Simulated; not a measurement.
# Al4Cd4, a composed functional: a self-consistent calculation at fixed positions

Program: an electronic-structure code (development build), plane waves with its own PAW datasets. The cell is a known structure type with other elements put in, at an estimated volume. It was generated, and needn't be a real material.

## Input

Lengths are in Å, energies in eV and positions fractional. Keys for the starting density, mixing and convergence are left out.

```yaml
crystal:
  lattice:
    - [6.724719, 0.0, 0.0]
    - [0.0, 3.497594, 0.0]
    - [-0.364071, 0.0, 6.636559]
  atoms:
    - { symbol: Al, position: [0.318, 0.25, 0.9211] }
    - { symbol: Al, position: [0.682, 0.75, 0.0789] }
    - { symbol: Cd, position: [0.4737, 0.25, 0.3092] }
    - { symbol: Cd, position: [0.5263, 0.75, 0.6908] }
    - { symbol: Cd, position: [0.0076, 0.25, 0.1871] }
    - { symbol: Cd, position: [0.9924, 0.75, 0.8129] }
    - { symbol: Al, position: [0.8215, 0.25, 0.5492] }
    - { symbol: Al, position: [0.1785, 0.75, 0.4508] }
kpoints:
  mp_grid: { grid: [3, 5, 3], shift: [0.0, 0.5, 0.0] }
magnetization:
  spin_polarized: false
scf:
  occupations: { method: fermi_dirac, width: 0.0562 }
  lower_state_search: "off"
hamiltonian:
  pseudopotentials: { kind: paw }
  xc: { exchange: { slater: 0.8, rpw86: 0.2 }, correlation: pbe }
basis:
  ecutwfc: 420
```

## Result

- Free energy: -34480.4792 eV per cell, -4310.0599 eV per atom (its zero depends on the PAW datasets)
- Energy extrapolated to zero smearing: -34480.4554 eV per cell
- Valence electrons: 92
- k-points at the start of the run: 15
- Spin: not polarised

Electrons near each atom are the smooth valence density's integral over a sphere (radii in Å: Al 1.40, Cd 1.40). The spheres may overlap, only waves up to 11 Å⁻¹ are summed, and the values aren't ionic charges.

| Atom | Electrons |
|---|---|
| Al 1 | 1.95 |
| Al 2 | 1.95 |
| Cd 3 | 18.91 |
| Cd 4 | 18.91 |
| Cd 5 | 18.92 |
| Cd 6 | 18.92 |
| Al 7 | 2.00 |
| Al 8 | 2.00 |

Long-wave Fourier components of the smooth valence density, as its integral over the cell times exp(-iG·r), in electrons:

| h k l | d, Å | Re | Im |
|---|---|---|---|
| 1 0 0 | 6.715 | 0.53 | 0.00 |
| 0 0 1 | 6.637 | 0.48 | 0.00 |
| 1 0 -1 | 4.855 | 28.8 | 0.00 |
| 1 0 1 | 4.596 | 16.3 | 0.00 |
| 2 0 0 | 3.357 | 54.1 | 0.00 |
| 0 0 2 | 3.318 | -39.3 | 0.00 |
| 1 1 0 | 3.102 | -5.80 | 0.00 |
| 1 -1 0 | 3.102 | 5.80 | 0.00 |
| 0 1 1 | 3.094 | -50.0 | 0.00 |
| 0 1 -1 | 3.094 | 50.0 | 0.00 |
| 2 0 -1 | 3.064 | -4.16 | 0.00 |
| 1 0 -2 | 3.042 | -2.54 | 0.00 |
| 2 0 1 | 2.932 | 6.20 | 0.00 |
| 1 0 2 | 2.912 | 3.66 | 0.00 |

This state isn't known to be the ground state.
